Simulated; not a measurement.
# Sr2H2Br2, PBEsol with spin-orbit coupling: a self-consistent calculation at fixed positions

Program: an electronic-structure code (development build), plane waves with its own PAW datasets. The cell is strained, with displaced atoms. It was generated, and needn't be a real material.

## Input

Lengths are in Å, energies in eV and positions fractional. Keys for the starting density, mixing and convergence are left out.

```yaml
crystal:
  lattice:
    - [4.276505, 0.026526, -0.024598]
    - [0.026526, 4.222604, -0.002779]
    - [-0.042152, -0.004763, 7.271002]
  atoms:
    - { symbol: Sr, position: [0.002263, 0.509421, 0.160268] }
    - { symbol: Sr, position: [0.497245, 0.997438, 0.843063] }
    - { symbol: H, position: [0.017736, 0.987028, 0.996294] }
    - { symbol: H, position: [0.488169, 0.497683, 0.998218] }
    - { symbol: Br, position: [0.000303, 0.499166, 0.687056] }
    - { symbol: Br, position: [0.476072, 0.005183, 0.323909] }
kpoints:
  mp_grid: { grid: [4, 4, 3], shift: [0.0, 0.5, 0.5] }
magnetization:
  noncollinear: true
  spin_orbit: true
scf:
  occupations: { method: fermi_dirac }
hamiltonian:
  pseudopotentials: { kind: paw_fr }
  xc: pbesol
basis:
  ecutwfc: 420
```

## Result

- Free energy: -12498.8963 eV per cell, -2083.1494 eV per atom (its zero depends on the PAW datasets)
- Energy extrapolated to zero smearing: -12498.8963 eV per cell
- Valence electrons: 36
- k-points at the start of the run: 24
- Spin: spinor wavefunctions, with every site's spin moment under 0.01 μB

Electrons near each atom are the smooth valence density's integral over a sphere (radii in Å: Sr 1.40, H 0.66, Br 1.40). The spheres may overlap, only waves up to 11 Å⁻¹ are summed, and the values aren't ionic charges.

| Atom | Electrons |
|---|---|
| Sr 1 | 8.03 |
| Sr 2 | 8.04 |
| H 3 | 0.66 |
| H 4 | 0.66 |
| Br 5 | 6.10 |
| Br 6 | 6.09 |

Long-wave Fourier components of the smooth valence density, as the integral over the cell of the density times exp(-iG·r), in electrons:

| h k l | d, Å | Re | Im |
|---|---|---|---|
| 0 0 1 | 7.271 | 6.12 | 0.12 |
| 1 0 0 | 4.276 | 0.05 | -1.09 |
| 0 1 0 | 4.222 | 0.01 | 0.37 |
| 1 0 -1 | 3.705 | 0.65 | 2.40 |
| 1 0 1 | 3.667 | -0.39 | -2.41 |
| 0 1 -1 | 3.653 | -0.25 | -2.03 |
| 0 1 1 | 3.649 | -0.03 | 2.75 |
| 0 0 2 | 3.635 | -7.81 | 0.50 |
| 1 1 0 | 3.023 | -13.5 | -0.12 |
| 1 -1 0 | 2.986 | -13.2 | -0.81 |
| 1 1 -1 | 2.801 | -1.16 | 0.29 |
| 1 0 -2 | 2.786 | -0.75 | 11.6 |
| 1 1 1 | 2.783 | -0.92 | 0.24 |
| 1 -1 -1 | 2.769 | -0.50 | 0.02 |

This state isn't known to be the ground state.
